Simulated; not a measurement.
# PrGa3Cu, PBEsol with spin-orbit coupling: a self-consistent calculation at fixed positions

Program: an electronic-structure code (development build), plane waves with its own PAW datasets. The cell is a crystal's, with a point defect. It was generated, and needn't be a real material.

## Input

Lengths are in Å, energies in eV and positions fractional. Keys for the starting density, mixing and convergence are left out.

```yaml
crystal:
  lattice:
    - [-0.01081, 4.290309, 0.015859]
    - [4.245282, -0.01081, -0.029655]
    - [2.154185, 2.11999, -5.340844]
  atoms:
    - { symbol: Pr, position: [0.12313, 0.114744, 0.693156], spin: 2, spin_axis: [-0.00252, 0.99999, 0.0037] }
    - { symbol: Ga, position: [0.472624, 0.519087, 0.967348] }
    - { symbol: Cu, position: [0.844412, 0.407944, 0.21661], spin: 1, spin_axis: [-0.00252, 0.99999, 0.0037] }
    - { symbol: Ga, position: [0.403895, 0.885859, 0.17315] }
    - { symbol: Ga, position: [0.796188, 0.761146, 0.477249] }
kpoints:
  mp_grid: { grid: [5, 5, 4], shift: [0.5, 0.5, 0.5] }
magnetization:
  noncollinear: true
  spin_orbit: true
scf:
  occupations: { method: methfessel_paxton, width: 0.2297 }
hamiltonian:
  pseudopotentials: { kind: paw_fr }
  xc: pbesol
basis:
  ecutwfc: 420
```

## Result

- Free energy: -24668.7045 eV per cell, -4933.7409 eV per atom (its zero depends on the PAW datasets)
- Energy extrapolated to zero smearing: -24668.6949 eV per cell
- Valence electrons: 71
- k-points at the start of the run: 100
- Spin: spinor wavefunctions
- Total spin moment of the cell: about (-0.9, 1.2, 1.5) μB

Electrons near each atom are the smooth valence density's integral over a sphere (radii in Å: Pr 1.40, Ga 1.40, Cu 1.40). The spheres may overlap, only waves up to 11 Å⁻¹ are summed, and the values aren't ionic charges. The spin moments are the program's own, under a smooth weight round each atom that overlaps its neighbours', so an atom can show some of a neighbour's spin and they needn't add up to the total.

| Atom | Electrons | Spin moment (x, y, z), μB |
|---|---|---|
| Pr 1 | 10.39 | -0.76, 1.01, 1.32 |
| Ga 2 | 12.29 | 0.00, 0.00, 0.00 |
| Cu 3 | 18.56 | 0.00, 0.00, 0.00 |
| Ga 4 | 12.19 | 0.00, 0.00, 0.00 |
| Ga 5 | 12.18 | 0.00, 0.00, 0.00 |

Long-wave Fourier components of the smooth valence density, as its integral over the cell times exp(-iG·r), in electrons:

| h k l | d, Å | Re | Im |
|---|---|---|---|
| 0 0 1 | 5.333 | 5.38 | -17.3 |
| 1 0 0 | 3.990 | -1.19 | 10.3 |
| 1 0 1 | 3.970 | -2.23 | -8.26 |
| 0 1 1 | 3.963 | -8.70 | 3.65 |
| 0 1 0 | 3.925 | -9.52 | 4.48 |
| 1 -1 0 | 3.025 | 0.68 | -4.33 |
| 1 1 1 | 3.010 | -0.47 | -2.25 |
| 1 0 -1 | 2.748 | -25.3 | -8.22 |
| 0 1 2 | 2.745 | -6.49 | 9.08 |
| 1 0 2 | 2.728 | -14.3 | -0.92 |
| 0 1 -1 | 2.707 | -11.1 | -12.4 |
| 0 0 2 | 2.667 | -4.88 | -9.82 |
| 1 -1 -1 | 2.648 | -3.46 | -20.9 |
| 1 1 2 | 2.627 | -14.9 | 26.4 |

This state isn't known to be the ground state. An open f shell has many self-consistent states, and a run often ends in a higher one.
